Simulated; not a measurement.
# Pb2Tl4Hf2S8, a composed functional: a self-consistent calculation at fixed positions

Program: an electronic-structure code (development build), plane waves with its own PAW datasets. The cell is a known structure type with other elements put in, then strained and with its atoms displaced. It was generated, and needn't be a real material.

## Input

Lengths are in Å, energies in eV and positions fractional. Keys for the starting density, mixing and convergence are left out.

```yaml
crystal:
  lattice:
    - [-0.084652, 8.202213, -0.003404]
    - [7.747149, -4.180783, 0.066423]
    - [2.153616, -0.020176, -6.276614]
  atoms:
    - { symbol: Pb, position: [0.61253, 0.008029, 0.78946] }
    - { symbol: Pb, position: [0.40115, 0.010143, 0.245204] }
    - { symbol: Tl, position: [0.663292, 0.522465, 0.786689] }
    - { symbol: Tl, position: [0.120878, 0.535027, 0.678627] }
    - { symbol: Tl, position: [0.424681, 0.539834, 0.238255] }
    - { symbol: Tl, position: [0.864388, 0.507054, 0.215741] }
    - { symbol: Hf, position: [0.147506, 0.99685, 0.769225] }
    - { symbol: Hf, position: [0.892665, 0.012971, 0.271402] }
    - { symbol: S, position: [0.241683, 0.235084, 0.006858] }
    - { symbol: S, position: [0.021333, 0.826537, 0.497901] }
    - { symbol: S, position: [0.803319, 0.853554, 0.974853] }
    - { symbol: S, position: [0.025099, 0.196216, 0.524869] }
    - { symbol: S, position: [0.43793, 0.193518, 0.574781] }
    - { symbol: S, position: [0.249166, 0.766373, 0.936492] }
    - { symbol: S, position: [0.586417, 0.802028, 0.488337] }
    - { symbol: S, position: [0.78938, 0.227867, 0.048215] }
kpoints:
  mp_grid: { grid: [3, 3, 3], shift: [0.0, 0.5, 0.0] }
magnetization:
  spin_polarized: false
scf:
  occupations: { method: gaussian, width: 0.2777 }
  lower_state_search: "off"
hamiltonian:
  pseudopotentials: { kind: paw }
  xc: { exchange: { rpbe: 0.83, pbe: 0.17 }, correlation: pbesol }
basis:
  ecutwfc: 420
```

## Result

- Free energy: -108527.2957 eV per cell, -6782.9560 eV per atom (its zero depends on the PAW datasets)
- Energy extrapolated to zero smearing: -108527.2949 eV per cell
- Valence electrons: 180
- k-points at the start of the run: 14
- Spin: not polarised

Electrons near each atom are the smooth valence density's integral over a sphere (radii in Å: Pb 1.40, Tl 1.40, Hf 1.40, S 1.32). The spheres may overlap, only waves up to 11 Å⁻¹ are summed, and the values aren't ionic charges.

| Atom | Electrons |
|---|---|
| Pb 1 | 12.00 |
| Pb 2 | 11.86 |
| Tl 3 | 11.19 |
| Tl 4 | 11.19 |
| Tl 5 | 11.18 |
| Tl 6 | 11.20 |
| Hf 7 | 24.05 |
| Hf 8 | 23.94 |
| S 9 | 5.27 |
| S 10 | 5.45 |
| S 11 | 5.44 |
| S 12 | 5.38 |
| S 13 | 5.49 |
| S 14 | 5.38 |
| S 15 | 5.38 |
| S 16 | 5.39 |

Long-wave Fourier components of the smooth valence density, as its integral over the cell times exp(-iG·r), in electrons:

| h k l | d, Å | Re | Im |
|---|---|---|---|
| 0 1 0 | 7.308 | 39.9 | 3.17 |
| 1 -1 0 | 7.213 | 16.9 | -5.09 |
| 1 0 0 | 7.092 | 17.8 | 0.64 |
| 0 0 1 | 6.295 | 3.65 | 2.31 |
| 0 1 1 | 5.754 | -4.43 | 0.47 |
| 1 -1 -1 | 5.157 | -26.4 | 0.08 |
| 1 0 1 | 5.115 | 16.8 | 3.90 |
| 1 -1 1 | 4.414 | 20.2 | -10.8 |
| 1 0 -1 | 4.384 | -25.9 | 4.00 |
| 1 -2 0 | 4.225 | 15.9 | 1.82 |
| 0 1 -1 | 4.162 | 2.83 | -3.30 |
| 1 1 0 | 4.153 | 14.4 | -6.88 |
| 2 -1 0 | 4.100 | -3.67 | 1.27 |
| 1 -2 -1 | 4.061 | -22.1 | 3.07 |

This state isn't known to be the ground state.
